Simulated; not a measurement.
# Ba2WNiO6, a composed functional: a self-consistent calculation at fixed positions

Program: an electronic-structure code (development build), plane waves with its own PAW datasets. The cell is strained, with displaced atoms. It was generated, and needn't be a real material.

## Input

Lengths are in Å, energies in eV and positions fractional. Keys for the starting density, mixing and convergence are left out.

```yaml
crystal:
  lattice:
    - [-0.072665, 4.044493, 4.059037]
    - [3.811071, 0.001798, 3.984574]
    - [3.789325, 3.948284, 0.023544]
  atoms:
    - { symbol: Ba, position: [0.210708, 0.269096, 0.261553] }
    - { symbol: Ba, position: [0.739838, 0.745443, 0.739835] }
    - { symbol: W, position: [0.004436, 0.007112, 0.969792] }
    - { symbol: Ni, position: [0.551761, 0.451198, 0.485694] }
    - { symbol: O, position: [0.743892, 0.235469, 0.257632] }
    - { symbol: O, position: [0.259, 0.760275, 0.213369] }
    - { symbol: O, position: [0.250838, 0.758395, 0.758111] }
    - { symbol: O, position: [0.747415, 0.265152, 0.743332] }
    - { symbol: O, position: [0.241033, 0.26227, 0.758665] }
    - { symbol: O, position: [0.756926, 0.741254, 0.249243] }
kpoints:
  mp_grid: { grid: [4, 4, 4], shift: [0.0, 0.5, 0.5] }
magnetization:
  spin_polarized: false
scf:
  occupations: { method: fermi_dirac, width: 0.0235 }
  lower_state_search: "off"
hamiltonian:
  pseudopotentials: { kind: paw }
  xc: { exchange: { b88: 0.68, rpw86: 0.32 }, correlation: pbesol }
basis:
  ecutwfc: 420
```

## Result

- Free energy: -31729.5474 eV per cell, -3172.9547 eV per atom (its zero depends on the PAW datasets)
- Energy extrapolated to zero smearing: -31729.5404 eV per cell
- Valence electrons: 88
- k-points at the start of the run: 32
- Spin: not polarised

Electrons near each atom are the smooth valence density's integral over a sphere (radii in Å: Ba 1.40, W 1.40, Ni 1.38, O 0.95). The spheres may overlap, only waves up to 11 Å⁻¹ are summed, and the values aren't ionic charges.

| Atom | Electrons |
|---|---|
| Ba 1 | 7.51 |
| Ba 2 | 7.50 |
| W 3 | 13.47 |
| Ni 4 | 18.62 |
| O 5 | 5.85 |
| O 6 | 5.71 |
| O 7 | 5.83 |
| O 8 | 5.81 |
| O 9 | 5.73 |
| O 10 | 5.72 |

Long-wave Fourier components of the smooth valence density, as its integral over the cell times exp(-iG·r), in electrons:

| h k l | d, Å | Re | Im |
|---|---|---|---|
| 1 0 0 | 4.648 | -3.68 | 4.88 |
| 0 1 0 | 4.536 | -5.84 | -5.02 |
| 1 1 1 | 4.534 | -3.68 | 0.07 |
| 0 0 1 | 4.501 | -5.18 | 0.49 |
| 1 1 0 | 4.009 | 23.9 | -2.74 |
| 1 0 1 | 3.994 | 23.6 | -5.33 |
| 0 1 1 | 3.836 | 22.7 | 8.05 |
| 2 1 1 | 2.864 | 16.8 | -1.00 |
| 1 -1 0 | 2.800 | 14.3 | -6.78 |
| 0 1 -1 | 2.796 | 16.6 | 3.34 |
| 1 0 -1 | 2.789 | 15.4 | -7.94 |
| 1 2 1 | 2.754 | 15.9 | 5.53 |
| 1 1 2 | 2.734 | 16.3 | 3.24 |
| 2 1 0 | 2.437 | -7.91 | 3.38 |

This state isn't known to be the ground state.
